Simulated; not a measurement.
# Se4W2, r2SCAN: a self-consistent calculation at fixed positions

Program: an electronic-structure code (development build), plane waves with its own PAW datasets. The cell is a crystal's, with a point defect. It was generated, and needn't be a real material.

## Input

Lengths are in Å, energies in eV and positions fractional. Keys for the starting density, mixing and convergence are left out.

```yaml
crystal:
  lattice:
    - [3.348272, -0.01095, -0.027169]
    - [-1.683619, 2.906336, 0.015147]
    - [-0.107285, 0.007124, 12.809011]
  atoms:
    - { symbol: Se, position: [0.346094, 0.666763, 0.264883] }
    - { symbol: W, position: [0.700065, 0.38823, 0.752236] }
    - { symbol: Se, position: [0.270742, 0.699673, 0.615563] }
    - { symbol: Se, position: [0.676668, 0.339601, 0.122983] }
    - { symbol: Se, position: [0.269814, 0.555019, 0.880661] }
    - { symbol: W, position: [0.627776, 0.314721, 0.38404] }
kpoints:
  mp_grid: { grid: [6, 6, 2], shift: [0.0, 0.5, 0.5] }
magnetization:
  spin_polarized: false
scf:
  occupations: { method: fermi_dirac }
  lower_state_search: "off"
hamiltonian:
  pseudopotentials: { kind: paw }
  xc: r2scan
basis:
  ecutwfc: 500
```

## Result

- Free energy: -42703.0693 eV per cell, -7117.1782 eV per atom (its zero depends on the PAW datasets)
- Energy extrapolated to zero smearing: -42702.9782 eV per cell
- Valence electrons: 92
- k-points at the start of the run: 36
- Spin: not polarised

Electrons near each atom are the smooth valence density's integral over a sphere (radii in Å: Se 1.40, W 1.40). The spheres may overlap, only waves up to 11 Å⁻¹ are summed, and the values aren't ionic charges.

| Atom | Electrons |
|---|---|
| Se 1 | 15.51 |
| W 2 | 12.51 |
| Se 3 | 15.17 |
| Se 4 | 14.88 |
| Se 5 | 15.27 |
| W 6 | 12.33 |

Long-wave Fourier components of the smooth valence density, as its integral over the cell times exp(-iG·r), in electrons:

| h k l | d, Å | Re | Im |
|---|---|---|---|
| 0 0 1 | 12.808 | -0.35 | -0.95 |
| 0 0 2 | 6.404 | -21.6 | 0.45 |
| 0 0 3 | 4.269 | -0.49 | 5.57 |
| 0 0 4 | 3.202 | -23.0 | -4.60 |
| 1 -1 0 | 2.908 | -27.4 | 2.55 |
| 0 1 0 | 2.901 | -32.4 | 3.01 |
| 1 0 0 | 2.892 | -20.4 | -8.67 |
| 1 -1 -1 | 2.845 | 8.49 | 1.83 |
| 0 1 1 | 2.830 | -12.3 | -10.7 |
| 1 0 -1 | 2.829 | -7.96 | -4.29 |
| 0 1 -1 | 2.829 | -0.40 | -4.21 |
| 1 -1 1 | 2.827 | -0.94 | 0.93 |
| 1 0 1 | 2.812 | 9.45 | 12.6 |
| 1 -1 -2 | 2.663 | 14.8 | -11.3 |

This state isn't known to be the ground state.
